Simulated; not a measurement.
# Co4Ta2, PBE: a self-consistent calculation at fixed positions

Program: an electronic-structure code (development build), plane waves with its own PAW datasets. The cell is strained, with displaced atoms. It was generated, and needn't be a real material.

## Input

Lengths are in Å, energies in eV and positions fractional. Keys for the starting density, mixing and convergence are left out.

```yaml
crystal:
  lattice:
    - [-0.025885, 3.177756, 3.393831]
    - [3.352602, 0.046598, 3.321349]
    - [3.443122, 3.195793, -0.043922]
  atoms:
    - { symbol: Co, position: [0.623543, 0.644817, 0.624009] }
    - { symbol: Co, position: [0.116005, 0.629245, 0.630695] }
    - { symbol: Co, position: [0.62372, 0.589174, 0.158217] }
    - { symbol: Co, position: [0.628474, 0.121125, 0.633975] }
    - { symbol: Ta, position: [0.013637, 0.996875, 0.002749] }
    - { symbol: Ta, position: [0.269705, 0.242149, 0.232686] }
kpoints:
  mp_grid: { grid: [5, 5, 5], shift: [0.0, 0.0, 0.0] }
magnetization:
  spin_polarized: false
scf:
  occupations: { method: fermi_dirac }
  lower_state_search: "off"
hamiltonian:
  pseudopotentials: { kind: paw }
  xc: pbe
basis:
  ecutwfc: 420
```

## Result

- Free energy: -40370.0481 eV per cell, -6728.3414 eV per atom (its zero depends on the PAW datasets)
- Energy extrapolated to zero smearing: -40369.9032 eV per cell
- Valence electrons: 94
- k-points at the start of the run: 63
- Spin: not polarised

Electrons near each atom are the smooth valence density's integral over a sphere (radii in Å: Co 1.39, Ta 1.40). The spheres may overlap, only waves up to 11 Å⁻¹ are summed, and the values aren't ionic charges.

| Atom | Electrons |
|---|---|
| Co 1 | 17.41 |
| Co 2 | 17.40 |
| Co 3 | 17.44 |
| Co 4 | 17.48 |
| Ta 5 | 11.41 |
| Ta 6 | 11.42 |

Long-wave Fourier components of the smooth valence density, as its integral over the cell times exp(-iG·r), in electrons:

| h k l | d, Å | Re | Im |
|---|---|---|---|
| 0 0 1 | 3.880 | -11.9 | 10.4 |
| 1 0 0 | 3.852 | -12.0 | 11.4 |
| 1 1 1 | 3.819 | -11.1 | -13.0 |
| 0 1 0 | 3.746 | -11.2 | 10.8 |
| 0 1 1 | 3.409 | -2.12 | -1.08 |
| 1 1 0 | 3.378 | 1.12 | 0.51 |
| 1 0 1 | 3.163 | 1.47 | -0.84 |
| 1 0 -1 | 2.442 | 9.99 | -4.49 |
| 1 2 1 | 2.359 | 9.18 | 5.29 |
| 1 1 2 | 2.342 | 9.24 | 1.64 |
| 2 1 1 | 2.320 | 8.91 | -1.10 |
| 0 1 -1 | 2.298 | 9.78 | -6.77 |
| 1 -1 0 | 2.296 | 8.43 | -2.50 |
| 0 1 2 | 2.068 | 18.6 | 15.0 |

This state isn't known to be the ground state.
